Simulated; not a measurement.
# N2Pr, B3LYP: a self-consistent calculation at fixed positions

Program: an electronic-structure code (development build), plane waves with its own PAW datasets. The cell is a known structure type with other elements put in, at an estimated volume. It was generated, and needn't be a real material.

## Input

Lengths are in Å, energies in eV and positions fractional. Keys for the starting density, mixing and convergence are left out.

```yaml
crystal:
  lattice:
    - [0.0, 2.790336, 2.790336]
    - [2.790336, 0.0, 2.790336]
    - [2.790336, 2.790336, 0.0]
  atoms:
    - { symbol: "N", position: [0.25, 0.25, 0.25] }
    - { symbol: "N", position: [0.75, 0.75, 0.75] }
    - { symbol: Pr, position: [0.0, 0.0, 0.0] }
kpoints:
  mp_grid: { grid: [3, 3, 3], shift: [0, 0, 0] }
magnetization:
  spin_polarized: false
scf:
  occupations: { method: fermi_dirac }
hamiltonian:
  pseudopotentials: { kind: paw }
  xc: b3lyp
basis:
  ecutwfc: 420
```

## Result

The hybrid ran on the mesh above. Its free energy and density were then corrected to a 6×6×6 mesh, by adding the change that a BLYP run showed between the two meshes.

- Free energy: -7718.7556 eV per cell, -2572.9185 eV per atom (its zero depends on the PAW datasets)
- Valence electrons: 23
- k-points at the start of the run: 4
- Spin: not polarised

Electrons near each atom are the smooth valence density's integral over a sphere (radii in Å: N 1.02, Pr 1.40). The spheres may overlap, only waves up to 11 Å⁻¹ are summed, and the values aren't ionic charges.

| Atom | Electrons |
|---|---|
| N 1 | 4.66 |
| N 2 | 4.66 |
| Pr 3 | 10.46 |

Long-wave Fourier components of the smooth valence density, as its integral over the cell times exp(-iG·r), in electrons:

| h k l | d, Å | Re | Im |
|---|---|---|---|
| 0 0 1 | 3.222 | 6.05 | 0.00 |
| 0 1 0 | 3.222 | 6.05 | 0.00 |
| 1 0 0 | 3.222 | 6.05 | 0.00 |
| 1 1 1 | 3.222 | 6.05 | 0.00 |
| 0 1 1 | 2.790 | -1.55 | 0.00 |
| 1 0 1 | 2.790 | -1.55 | 0.00 |
| 1 1 0 | 2.790 | -1.55 | 0.00 |
| 0 1 -1 | 1.973 | 6.10 | 0.00 |
| 1 0 -1 | 1.973 | 6.10 | 0.00 |
| 1 1 2 | 1.973 | 6.10 | 0.00 |
| 1 2 1 | 1.973 | 6.10 | 0.00 |
| 1 -1 0 | 1.973 | 6.10 | 0.00 |
| 2 1 1 | 1.973 | 6.10 | 0.00 |
| 0 1 2 | 1.683 | 1.04 | 0.00 |

This state isn't known to be the ground state.
